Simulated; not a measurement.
# BrNC7H4, PBE: a self-consistent calculation at fixed positions

Program: an electronic-structure code (development build), plane waves with its own PAW datasets. The cell is a slab in vacuum. It was generated, and needn't be a real material.

## Input

Lengths are in Å, energies in eV and positions fractional. Keys for the starting density, mixing and convergence are left out.

```yaml
crystal:
  lattice:
    - [4.140515, 0.0, 0.0]
    - [-0.252551, -6.022031, 0.0]
    - [0.0, 0.0, 17.853332]
  atoms:
    - { symbol: Br, position: [0.995508, 0.277364, 0.017132] }
    - { symbol: "N", position: [0.247647, 0.658415, 0.135317] }
    - { symbol: C, position: [0.883624, 0.22372, 0.315815] }
    - { symbol: C, position: [0.799185, 0.02825, 0.340651] }
    - { symbol: C, position: [0.781709, 0.269164, 0.243901] }
    - { symbol: H, position: [0.788557, 0.834743, 0.036246] }
    - { symbol: H, position: [0.818817, 0.411053, 0.222022] }
    - { symbol: C, position: [0.628832, 0.860541, 0.300246] }
    - { symbol: C, position: [0.607436, 0.111567, 0.19437] }
    - { symbol: H, position: [0.578418, 0.717229, 0.315102] }
    - { symbol: H, position: [0.518825, 0.16208, 0.13845] }
    - { symbol: C, position: [0.531837, 0.924533, 0.225247] }
    - { symbol: C, position: [0.339791, 0.758612, 0.17768] }
kpoints:
  mp_grid: { grid: [4, 3, 1], shift: [0.0, 0.5, 0.0] }
magnetization:
  spin_polarized: false
scf:
  occupations: { method: fermi_dirac }
  lower_state_search: "off"
hamiltonian:
  pseudopotentials: { kind: paw }
  xc: pbe
basis:
  ecutwfc: 420
```

## Result

- Free energy: -4974.9956 eV per cell, -382.6920 eV per atom (its zero depends on the PAW datasets)
- Energy extrapolated to zero smearing: -4974.9517 eV per cell
- Valence electrons: 44
- k-points at the start of the run: 7
- Spin: not polarised

Electrons near each atom are the smooth valence density's integral over a sphere (radii in Å: Br 1.40, N 1.02, C 1.06, H 0.66). The spheres may overlap, only waves up to 11 Å⁻¹ are summed, and the values aren't ionic charges.

| Atom | Electrons |
|---|---|
| Br 1 | 5.75 |
| N 2 | 5.61 |
| C 3 | 4.52 |
| C 4 | 4.45 |
| C 5 | 4.71 |
| H 6 | 0.36 |
| H 7 | 1.09 |
| C 8 | 4.71 |
| C 9 | 4.78 |
| H 10 | 1.12 |
| H 11 | 0.83 |
| C 12 | 4.82 |
| C 13 | 5.37 |

Long-wave Fourier components of the smooth valence density, as its integral over the cell times exp(-iG·r), in electrons:

| h k l | d, Å | Re | Im |
|---|---|---|---|
| 0 0 1 | 17.853 | 10.4 | -32.9 |
| 0 0 2 | 8.927 | -14.8 | -5.47 |
| 0 1 0 | 6.022 | 8.15 | -3.57 |
| 0 0 3 | 5.951 | 2.96 | 7.39 |
| 0 1 1 | 5.706 | -3.12 | -9.62 |
| 0 1 -1 | 5.706 | -3.35 | 6.73 |
| 0 1 2 | 4.992 | -3.04 | 1.15 |
| 0 1 -2 | 4.992 | -11.5 | -7.00 |
| 0 0 4 | 4.463 | 4.38 | -1.59 |
| 0 1 3 | 4.233 | 5.38 | -3.35 |
| 0 1 -3 | 4.233 | 0.58 | -12.6 |
| 1 0 0 | 4.137 | -1.64 | 7.64 |
| 1 0 1 | 4.030 | 9.02 | 0.17 |
| 1 0 -1 | 4.030 | -5.62 | -10.3 |

This state isn't known to be the ground state.
